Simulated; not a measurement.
# F6KRb2Bi, a composed functional: a self-consistent calculation at fixed positions

Program: an electronic-structure code (development build), plane waves with its own PAW datasets. The cell is strained, with displaced atoms. It was generated, and needn't be a real material.

## Input

Lengths are in Å, energies in eV and positions fractional. Keys for the starting density, mixing and convergence are left out.

```yaml
crystal:
  lattice:
    - [-0.003029, 4.585051, 4.658206]
    - [4.615494, -0.140589, 4.795766]
    - [4.491444, 4.598561, -0.016539]
  atoms:
    - { symbol: F, position: [0.750049, 0.229447, 0.249476] }
    - { symbol: F, position: [0.229413, 0.761254, 0.242102] }
    - { symbol: F, position: [0.247611, 0.752507, 0.756772] }
    - { symbol: F, position: [0.772372, 0.238326, 0.761199] }
    - { symbol: F, position: [0.243193, 0.233386, 0.763671] }
    - { symbol: F, position: [0.776322, 0.76593, 0.235445] }
    - { symbol: K, position: [0.518427, 0.501605, 0.489359] }
    - { symbol: Rb, position: [0.243565, 0.247451, 0.247983] }
    - { symbol: Rb, position: [0.747327, 0.745453, 0.758623] }
    - { symbol: Bi, position: [0.01412, 0.004593, 0.987764] }
kpoints:
  mp_grid: { grid: [2, 2, 2], shift: [0, 0, 0] }
magnetization:
  spin_polarized: false
scf:
  occupations: { method: gaussian, width: 0.0223 }
hamiltonian:
  pseudopotentials: { kind: paw }
  xc:
    exchange: pbe
    correlation: pbe
    exx: { coeff: 0.247, omega: 0.27 }
basis:
  ecutwfc: 420
```

## Result

The hybrid ran on the mesh above. Its free energy and density were then corrected to a 4×3×4 mesh, by adding the change that a PBE run showed between the two meshes.

- Free energy: -25336.2242 eV per cell, -2533.6224 eV per atom (its zero depends on the PAW datasets)
- Valence electrons: 84
- k-points at the start of the run: 8
- Spin: not polarised

Electrons near each atom are the smooth valence density's integral over a sphere (radii in Å: F 0.96, K 1.40, Rb 1.40, Bi 1.40). The spheres may overlap, only waves up to 11 Å⁻¹ are summed, and the values aren't ionic charges.

| Atom | Electrons |
|---|---|
| F 1 | 6.74 |
| F 2 | 6.74 |
| F 3 | 6.75 |
| F 4 | 6.75 |
| F 5 | 6.74 |
| F 6 | 6.73 |
| K 7 | 7.98 |
| Rb 8 | 7.43 |
| Rb 9 | 7.43 |
| Bi 10 | 12.74 |

Long-wave Fourier components of the smooth valence density, as its integral over the cell times exp(-iG·r), in electrons:

| h k l | d, Å | Re | Im |
|---|---|---|---|
| 0 1 0 | 5.523 | 7.63 | -0.18 |
| 0 0 1 | 5.327 | 7.04 | 0.36 |
| 1 0 0 | 5.313 | 7.77 | -0.27 |
| 1 1 1 | 5.306 | 8.19 | -0.11 |
| 1 1 0 | 4.732 | 18.5 | -1.22 |
| 1 0 1 | 4.659 | 18.5 | -1.28 |
| 0 1 1 | 4.553 | 18.3 | 0.34 |
| 0 1 -1 | 3.375 | 12.3 | -0.17 |
| 1 2 1 | 3.323 | 12.3 | -1.20 |
| 1 -1 0 | 3.301 | 12.0 | -1.13 |
| 2 1 1 | 3.268 | 12.1 | 0.66 |
| 1 0 -1 | 3.240 | 11.4 | -1.47 |
| 1 1 2 | 3.213 | 11.5 | -0.19 |
| 1 2 0 | 2.893 | 0.89 | -0.09 |

This state isn't known to be the ground state.
